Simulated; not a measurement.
# Dy2Li2F8, PBE: a self-consistent calculation at fixed positions

Program: an electronic-structure code (development build), plane waves with its own PAW datasets. The cell is a known structure type with other elements put in, at an estimated volume. It was generated, and needn't be a real material.

## Input

Lengths are in Å, energies in eV and positions fractional. Keys for the starting density, mixing and convergence are left out.

```yaml
crystal:
  lattice:
    - [0.0, 5.316012, 0.0]
    - [5.316012, 0.0, 0.0]
    - [2.658006, 2.658006, -5.528249]
  atoms:
    - { symbol: Dy, position: [0.5, 0.5, 0.0], spin: 5.0 }
    - { symbol: Dy, position: [0.25, 0.75, 0.5], spin: 5.0 }
    - { symbol: Li, position: [0.0, 0.0, 0.0] }
    - { symbol: Li, position: [0.75, 0.25, 0.5] }
    - { symbol: F, position: [0.225, 0.325, 0.85] }
    - { symbol: F, position: [0.075, 0.175, 0.35] }
    - { symbol: F, position: [0.925, 0.825, 0.85] }
    - { symbol: F, position: [0.575, 0.475, 0.35] }
    - { symbol: F, position: [0.525, 0.925, 0.65] }
    - { symbol: F, position: [0.675, 0.075, 0.15] }
    - { symbol: F, position: [0.825, 0.425, 0.65] }
    - { symbol: F, position: [0.175, 0.775, 0.15] }
kpoints:
  mp_grid: { grid: [4, 4, 3], shift: [0.5, 0.5, 0.5] }
magnetization:
  spin_polarized: true
scf:
  occupations: { method: fermi_dirac }
hamiltonian:
  pseudopotentials: { kind: paw }
  xc: pbe
basis:
  ecutwfc: 420
```

## Result

- Free energy: -28106.7063 eV per cell, -2342.2255 eV per atom (its zero depends on the PAW datasets)
- Energy extrapolated to zero smearing: -28106.5186 eV per cell
- Valence electrons: 102
- k-points at the start of the run: 24 (the crystal's symmetry wasn't imposed)
- Spin: collinear
- Total spin moment of the cell: about 10.0 μB

Electrons near each atom are the smooth valence density's integral over a sphere (radii in Å: Dy 1.40, Li 1.40, F 0.96). The spheres may overlap, only waves up to 11 Å⁻¹ are summed, and the values aren't ionic charges. The spin moments are the program's own, from other spheres that don't overlap.

| Atom | Electrons | Spin moment, μB |
|---|---|---|
| Dy 1 | 17.46 | 4.90 |
| Dy 2 | 17.46 | 4.90 |
| Li 3 | 5.21 | 0.00 |
| Li 4 | 5.21 | 0.00 |
| F 5 | 6.71 | 0.01 |
| F 6 | 6.71 | 0.01 |
| F 7 | 6.71 | 0.01 |
| F 8 | 6.71 | 0.01 |
| F 9 | 6.71 | 0.01 |
| F 10 | 6.71 | 0.01 |
| F 11 | 6.71 | 0.01 |
| F 12 | 6.71 | 0.01 |

Long-wave Fourier components of the smooth valence density, as its integral over the cell times exp(-iG·r), in electrons:

| h k l | d, Å | Re | Im |
|---|---|---|---|
| 0 1 0 | 4.791 | -10.2 | 10.2 |
| 0 1 1 | 4.791 | -10.2 | -10.2 |
| 1 0 0 | 4.791 | -10.2 | -10.2 |
| 1 0 1 | 4.791 | -10.2 | 10.2 |
| 1 1 0 | 3.108 | 29.3 | 0.00 |
| 1 1 2 | 3.108 | 29.3 | 0.00 |
| 1 -1 1 | 3.108 | 29.3 | 0.00 |
| 1 -1 -1 | 3.108 | 29.3 | 0.00 |
| 0 1 2 | 3.029 | -3.20 | 3.20 |
| 0 1 -1 | 3.029 | -3.20 | -3.20 |
| 1 0 2 | 3.029 | -3.20 | -3.20 |
| 1 0 -1 | 3.029 | -3.20 | 3.20 |
| 0 0 2 | 2.764 | 14.0 | 0.00 |
| 0 2 1 | 2.658 | -0.55 | 0.00 |

This state isn't known to be the ground state. An open f shell has many self-consistent states, and a run often ends in a higher one.
